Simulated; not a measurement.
# LaPd3Ag2Br2C2H6, PBE: a self-consistent calculation at fixed positions

Program: an electronic-structure code (development build), plane waves with its own PAW datasets. The cell is a stack of two films. It was generated, and needn't be a real material.

## Input

Lengths are in Å, energies in eV and positions fractional. Keys for the starting density, mixing and convergence are left out.

```yaml
crystal:
  lattice:
    - [4.225587, 0.093257, 0.063757]
    - [0.131257, 5.950343, 0.007655]
    - [0.158821, 0.013548, 10.539315]
  atoms:
    - { symbol: La, position: [0.765627, 0.707, 0.220451] }
    - { symbol: Pd, position: [0.754524, 0.186521, 0.220994] }
    - { symbol: Pd, position: [0.281818, 0.943865, 0.066553] }
    - { symbol: Pd, position: [0.270298, 0.45064, 0.081006] }
    - { symbol: Ag, position: [0.377844, 0.552778, 0.431218] }
    - { symbol: Ag, position: [0.088126, 0.050046, 0.386335] }
    - { symbol: Br, position: [0.556065, 0.552818, 0.882352] }
    - { symbol: Br, position: [0.632876, 0.055328, 0.556939] }
    - { symbol: C, position: [0.098532, 0.559911, 0.610884] }
    - { symbol: C, position: [0.075333, 0.047022, 0.845928] }
    - { symbol: H, position: [0.241928, 0.567846, 0.677767] }
    - { symbol: H, position: [0.934796, 0.054868, 0.773466] }
    - { symbol: H, position: [0.970034, 0.720061, 0.616682] }
    - { symbol: H, position: [0.211909, 0.210316, 0.841457] }
    - { symbol: H, position: [0.240538, 0.891045, 0.832908] }
    - { symbol: H, position: [0.954062, 0.411653, 0.603689] }
kpoints:
  mp_grid: { grid: [4, 3, 2], shift: [0.5, 0.5, 0.5] }
magnetization:
  spin_polarized: false
scf:
  occupations: { method: fermi_dirac }
  lower_state_search: "off"
hamiltonian:
  pseudopotentials: { kind: paw }
  xc: pbe
basis:
  ecutwfc: 420
```

## Result

- Free energy: -48510.8811 eV per cell, -3031.9301 eV per atom (its zero depends on the PAW datasets)
- Energy extrapolated to zero smearing: -48510.8012 eV per cell
- Valence electrons: 131
- k-points at the start of the run: 12
- Spin: not polarised

Electrons near each atom are the smooth valence density's integral over a sphere (radii in Å: La 1.40, Pd 1.40, Ag 1.40, Br 1.40, C 1.06, H 0.66). The spheres may overlap, only waves up to 11 Å⁻¹ are summed, and the values aren't ionic charges.

| Atom | Electrons |
|---|---|
| La 1 | 8.26 |
| Pd 2 | 17.24 |
| Pd 3 | 17.03 |
| Pd 4 | 17.15 |
| Ag 5 | 18.00 |
| Ag 6 | 18.08 |
| Br 7 | 6.04 |
| Br 8 | 6.03 |
| C 9 | 4.48 |
| C 10 | 4.20 |
| H 11 | 1.08 |
| H 12 | 1.01 |
| H 13 | 0.89 |
| H 14 | 0.80 |
| H 15 | 0.81 |
| H 16 | 0.85 |

Long-wave Fourier components of the smooth valence density, as its integral over the cell times exp(-iG·r), in electrons:

| h k l | d, Å | Re | Im |
|---|---|---|---|
| 0 0 1 | 10.536 | 2.70 | -44.9 |
| 0 1 0 | 5.946 | 4.02 | -5.67 |
| 0 0 2 | 5.268 | 12.0 | -3.21 |
| 0 1 1 | 5.182 | -7.80 | -7.85 |
| 0 1 -1 | 5.175 | 9.78 | 6.36 |
| 1 0 0 | 4.221 | -0.98 | -26.3 |
| 1 0 1 | 3.960 | -6.06 | -8.29 |
| 0 1 2 | 3.946 | -9.72 | 14.5 |
| 0 1 -2 | 3.940 | -7.55 | 5.28 |
| 1 0 -1 | 3.878 | -4.32 | -6.58 |
| 1 1 0 | 3.516 | 30.5 | 0.65 |
| 0 0 3 | 3.512 | -6.85 | -25.2 |
| 1 -1 0 | 3.373 | 11.1 | 14.9 |
| 1 1 1 | 3.361 | -10.2 | -20.9 |

This state isn't known to be the ground state.
